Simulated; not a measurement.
# CdPtC6N6, r2SCAN: a self-consistent calculation at fixed positions

Program: an electronic-structure code (development build), plane waves with its own PAW datasets. The cell is strained, with displaced atoms. It was generated, and needn't be a real material.

## Input

Lengths are in Å, energies in eV and positions fractional. Keys for the starting density, mixing and convergence are left out.

```yaml
crystal:
  lattice:
    - [0.01822502, 5.52023487, 5.47951976]
    - [5.50758218, 0.01813944, 5.47960534]
    - [5.53642938, 5.54916766, -0.01070777]
  atoms:
    - { symbol: Cd, position: [0.5127066, 0.4969605, 0.48840458] }
    - { symbol: Pt, position: [0.99808504, 0.0009817, 0.00499423] }
    - { symbol: C, position: [0.17800433, 0.1870296, 0.81963963] }
    - { symbol: C, position: [0.80348747, 0.79453348, 0.18627248] }
    - { symbol: C, position: [0.8024815, 0.19954243, 0.20463655] }
    - { symbol: C, position: [0.16454617, 0.81338063, 0.83752835] }
    - { symbol: C, position: [0.19111343, 0.80783232, 0.18159178] }
    - { symbol: C, position: [0.80711567, 0.17678866, 0.8167078] }
    - { symbol: "N", position: [0.26168257, 0.28607769, 0.72147764] }
    - { symbol: "N", position: [0.70205776, 0.71487126, 0.30911908] }
    - { symbol: "N", position: [0.67690467, 0.30807561, 0.29267924] }
    - { symbol: "N", position: [0.28751311, 0.71865272, 0.70676993] }
    - { symbol: "N", position: [0.26897555, 0.70433426, 0.29944932] }
    - { symbol: "N", position: [0.71138831, 0.2943657, 0.71919016] }
kpoints:
  mp_grid: { grid: [3, 3, 3], shift: [0.5, 0.5, 0.0] }
magnetization:
  spin_polarized: false
scf:
  occupations: { method: cold, width: 0.1817 }
  lower_state_search: "off"
hamiltonian:
  pseudopotentials: { kind: paw }
  xc: r2scan
basis:
  ecutwfc: 500
```

## Result

- Free energy: -24614.0761 eV per cell, -1758.1483 eV per atom (its zero depends on the PAW datasets)
- Energy extrapolated to zero smearing: -24614.0761 eV per cell
- Valence electrons: 92
- k-points at the start of the run: 14
- Spin: not polarised

Electrons near each atom are the smooth valence density's integral over a sphere (radii in Å: Cd 1.40, Pt 1.40, C 1.06, N 1.02). The spheres may overlap, only waves up to 11 Å⁻¹ are summed, and the values aren't ionic charges.

| Atom | Electrons |
|---|---|
| Cd 1 | 18.63 |
| Pt 2 | 17.49 |
| C 3 | 5.34 |
| C 4 | 5.12 |
| C 5 | 4.78 |
| C 6 | 4.35 |
| C 7 | 4.92 |
| C 8 | 4.95 |
| N 9 | 5.73 |
| N 10 | 5.69 |
| N 11 | 5.50 |
| N 12 | 5.06 |
| N 13 | 5.48 |
| N 14 | 5.53 |

Long-wave Fourier components of the smooth valence density, as its integral over the cell times exp(-iG·r), in electrons:

| h k l | d, Å | Re | Im |
|---|---|---|---|
| 0 0 1 | 6.386 | -1.00 | -1.79 |
| 1 1 1 | 6.370 | 0.34 | -0.53 |
| 0 1 0 | 6.342 | -1.91 | -0.07 |
| 1 0 0 | 6.342 | -0.62 | 1.38 |
| 1 0 1 | 5.526 | 50.7 | 0.78 |
| 0 1 1 | 5.513 | 51.2 | 1.63 |
| 1 1 0 | 5.485 | 50.3 | -0.81 |
| 1 1 2 | 3.919 | 19.6 | 1.07 |
| 0 1 -1 | 3.897 | 20.2 | -2.24 |
| 1 0 -1 | 3.892 | 20.8 | -4.18 |
| 2 1 1 | 3.889 | 18.2 | -2.33 |
| 1 -1 0 | 3.886 | 20.6 | -2.41 |
| 1 2 1 | 3.885 | 18.7 | 0.84 |
| 1 0 2 | 3.339 | -2.53 | -2.15 |

This state isn't known to be the ground state.
